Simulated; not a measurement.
# Mo2O4, r2SCAN +U: a self-consistent calculation at fixed positions

Program: an electronic-structure code (development build), plane waves with its own PAW datasets. The cell is a known structure type with other elements put in, at an estimated volume. It was generated, and needn't be a real material.

## Input

Lengths are in Å, energies in eV and positions fractional. Keys for the starting density, mixing and convergence are left out.

```yaml
crystal:
  lattice:
    - [4.58769165, 0.0, 0.0]
    - [0.0, 4.58769165, 0.0]
    - [0.0, 0.0, 3.0157268]
  atoms:
    - { symbol: Mo, position: [0.0, 0.0, 0.0], spin: 2.0 }
    - { symbol: Mo, position: [0.5, 0.5, 0.5], spin: 2.0 }
    - { symbol: O, position: [0.304, 0.304, 0.0] }
    - { symbol: O, position: [0.696, 0.696, 0.0] }
    - { symbol: O, position: [0.804, 0.196, 0.5] }
    - { symbol: O, position: [0.196, 0.804, 0.5] }
kpoints:
  mp_grid: { grid: [4, 4, 6], shift: [0.5, 0.5, 0.0] }
magnetization:
  spin_polarized: true
scf:
  occupations: { method: gaussian, width: 0.0613 }
hamiltonian:
  pseudopotentials: { kind: paw }
  xc: r2scan
  hubbard:
    projectors: all-electron-ortho-atomic
    sites: [{ species: Mo, l: d, u_eff: 1.37 }]
basis:
  ecutwfc: 500
```

## Result

- Free energy: -12208.3247 eV per cell, -2034.7208 eV per atom (its zero depends on the PAW datasets)
- Energy extrapolated to zero smearing: -12208.3239 eV per cell
- Valence electrons: 52
- k-points at the start of the run: 12
- Spin: collinear
- Total spin moment of the cell: about 4.0 μB

Electrons near each atom are the smooth valence density's integral over a sphere (radii in Å: Mo 1.40, O 0.95). The spheres may overlap, only waves up to 11 Å⁻¹ are summed, and the values aren't ionic charges. The spin moments are the program's own, from other spheres that don't overlap.

| Atom | Electrons | Spin moment, μB |
|---|---|---|
| Mo 1 | 13.44 | 1.16 |
| Mo 2 | 13.44 | 1.16 |
| O 3 | 5.90 | 0.01 |
| O 4 | 5.90 | 0.01 |
| O 5 | 5.90 | 0.01 |
| O 6 | 5.90 | 0.01 |

Long-wave Fourier components of the smooth valence density, as its integral over the cell times exp(-iG·r), in electrons:

| h k l | d, Å | Re | Im |
|---|---|---|---|
| 1 1 0 | 3.244 | 18.4 | 0.00 |
| 1 -1 0 | 3.244 | 18.4 | 0.00 |
| 0 1 1 | 2.520 | 7.19 | 0.00 |
| 0 1 -1 | 2.520 | 7.19 | 0.00 |
| 1 0 1 | 2.520 | 7.19 | 0.00 |
| 1 0 -1 | 2.520 | 7.19 | 0.00 |
| 0 2 0 | 2.294 | -0.15 | 0.00 |
| 2 0 0 | 2.294 | -0.15 | 0.00 |
| 1 1 1 | 2.209 | -12.3 | 0.00 |
| 1 1 -1 | 2.209 | -12.3 | 0.00 |
| 1 -1 1 | 2.209 | 12.3 | 0.00 |
| 1 -1 -1 | 2.209 | 12.3 | 0.00 |
| 1 2 0 | 2.052 | 7.57 | 0.00 |
| 1 -2 0 | 2.052 | -7.57 | 0.00 |

This state isn't known to be the ground state.
